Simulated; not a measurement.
# Re2O4, PBE +U: a self-consistent calculation at fixed positions

Program: an electronic-structure code (development build), plane waves with its own PAW datasets. The cell is a known structure type with other elements put in, at an estimated volume. It was generated, and needn't be a real material.

## Input

Lengths are in Å, energies in eV and positions fractional. Keys for the starting density, mixing and convergence are left out.

```yaml
crystal:
  lattice:
    - [4.67941408, 0.0, 0.0]
    - [0.0, 4.67941408, 0.0]
    - [0.0, 0.0, 3.07602069]
  atoms:
    - { symbol: Re, position: [0.0, 0.0, 0.0], spin: 3.0 }
    - { symbol: Re, position: [0.5, 0.5, 0.5], spin: 3.0 }
    - { symbol: O, position: [0.304, 0.304, 0.0] }
    - { symbol: O, position: [0.696, 0.696, 0.0] }
    - { symbol: O, position: [0.804, 0.196, 0.5] }
    - { symbol: O, position: [0.196, 0.804, 0.5] }
kpoints:
  mp_grid: { grid: [4, 4, 6], shift: [0.0, 0.0, 0.0] }
magnetization:
  spin_polarized: true
scf:
  occupations: { method: fermi_dirac }
hamiltonian:
  pseudopotentials: { kind: paw }
  xc: pbe
  hubbard:
    projectors: all-electron-ortho-atomic
    sites: [{ species: Re, l: d, u_eff: 2.81 }]
basis:
  ecutwfc: 420
```

## Result

- Free energy: -23998.5370 eV per cell, -3999.7562 eV per atom (its zero depends on the PAW datasets)
- Energy extrapolated to zero smearing: -23998.5322 eV per cell
- Valence electrons: 54
- k-points at the start of the run: 52 (the crystal's symmetry wasn't imposed)
- Spin: collinear
- Total spin moment of the cell: about 0.0 μB

Electrons near each atom are the smooth valence density's integral over a sphere (radii in Å: Re 1.40, O 0.95). The spheres may overlap, only waves up to 11 Å⁻¹ are summed, and the values aren't ionic charges. The spin moments are the program's own, from other spheres that don't overlap.

| Atom | Electrons | Spin moment, μB |
|---|---|---|
| Re 1 | 14.06 | -1.38 |
| Re 2 | 14.06 | 1.38 |
| O 3 | 5.83 | 0.06 |
| O 4 | 5.83 | 0.06 |
| O 5 | 5.83 | -0.06 |
| O 6 | 5.83 | -0.06 |

Long-wave Fourier components of the smooth valence density, as its integral over the cell times exp(-iG·r), in electrons:

| h k l | d, Å | Re | Im |
|---|---|---|---|
| 1 1 0 | 3.309 | 19.7 | 0.00 |
| 1 -1 0 | 3.309 | 19.7 | 0.00 |
| 0 1 1 | 2.570 | 8.30 | 0.00 |
| 0 1 -1 | 2.570 | 8.30 | 0.00 |
| 1 0 1 | 2.570 | 8.30 | 0.00 |
| 1 0 -1 | 2.570 | 8.30 | 0.00 |
| 0 2 0 | 2.340 | 0.69 | 0.00 |
| 2 0 0 | 2.340 | 0.69 | 0.00 |
| 1 1 1 | 2.253 | -12.5 | 0.00 |
| 1 1 -1 | 2.253 | -12.5 | 0.00 |
| 1 -1 1 | 2.253 | 12.5 | 0.00 |
| 1 -1 -1 | 2.253 | 12.5 | 0.00 |
| 1 2 0 | 2.093 | 7.64 | 0.00 |
| 1 -2 0 | 2.093 | -7.64 | 0.00 |

This state isn't known to be the ground state.
